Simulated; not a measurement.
# Zr3Co3Ge3, PBE: a self-consistent calculation at fixed positions

Program: an electronic-structure code (development build), plane waves with its own PAW datasets. The cell is a known structure type with other elements put in, at an estimated volume. It was generated, and needn't be a real material.

## Input

Lengths are in Å, energies in eV and positions fractional. Keys for the starting density, mixing and convergence are left out.

```yaml
crystal:
  lattice:
    - [6.660417, 0.0, 0.0]
    - [-3.330208, 5.768091, 0.0]
    - [0.0, 0.0, 3.33441]
  atoms:
    - { symbol: Zr, position: [0.6, 0.0, 0.5] }
    - { symbol: Zr, position: [0.4, 0.4, 0.5] }
    - { symbol: Zr, position: [0.0, 0.6, 0.5] }
    - { symbol: Co, position: [0.0, 0.0, 0.5] }
    - { symbol: Ge, position: [0.268, 0.0, 0.0] }
    - { symbol: Ge, position: [0.732, 0.732, 0.0] }
    - { symbol: Ge, position: [0.0, 0.268, 0.0] }
    - { symbol: Co, position: [0.3333, 0.6667, 0.0] }
    - { symbol: Co, position: [0.6667, 0.3333, 0.0] }
kpoints:
  mp_grid: { grid: [3, 3, 5], shift: [0.0, 0.0, 0.5] }
magnetization:
  spin_polarized: false
scf:
  occupations: { method: fermi_dirac, width: 0.0572 }
  lower_state_search: "off"
hamiltonian:
  pseudopotentials: { kind: paw }
  xc: pbe
basis:
  ecutwfc: 420
```

## Result

- Free energy: -40820.2528 eV per cell, -4535.5836 eV per atom (its zero depends on the PAW datasets)
- Energy extrapolated to zero smearing: -40820.2401 eV per cell
- Valence electrons: 129
- k-points at the start of the run: 12
- Spin: not polarised

Electrons near each atom are the smooth valence density's integral over a sphere (radii in Å: Zr 1.40, Co 1.39, Ge 1.40). The spheres may overlap, only waves up to 11 Å⁻¹ are summed, and the values aren't ionic charges.

| Atom | Electrons |
|---|---|
| Zr 1 | 10.35 |
| Zr 2 | 10.35 |
| Zr 3 | 10.35 |
| Co 4 | 17.22 |
| Ge 5 | 13.42 |
| Ge 6 | 13.42 |
| Ge 7 | 13.42 |
| Co 8 | 17.22 |
| Co 9 | 17.22 |

Long-wave Fourier components of the smooth valence density, as the integral over the cell of the density times exp(-iG·r), in electrons:

| h k l | d, Å | Re | Im |
|---|---|---|---|
| 0 1 0 | 5.768 | 3.64 | 0.00 |
| 1 0 0 | 5.768 | 3.64 | 0.00 |
| 1 -1 0 | 5.768 | 3.62 | 0.00 |
| 0 0 1 | 3.334 | 24.1 | 0.00 |
| 1 1 0 | 3.330 | 19.0 | -8.49 |
| 1 -2 0 | 3.330 | 19.0 | -8.49 |
| 2 -1 0 | 3.330 | 19.0 | 8.49 |
| 0 1 1 | 2.887 | -14.0 | 0.00 |
| 0 1 -1 | 2.887 | -14.0 | 0.00 |
| 1 0 1 | 2.887 | -14.0 | 0.00 |
| 1 0 -1 | 2.887 | -14.0 | 0.00 |
| 1 -1 1 | 2.887 | -14.0 | 0.00 |
| 1 -1 -1 | 2.887 | -14.0 | 0.00 |
| 0 2 0 | 2.884 | 0.14 | 0.00 |

This state isn't known to be the ground state. Spin polarisation was switched off, and a magnetic state may lie much lower.
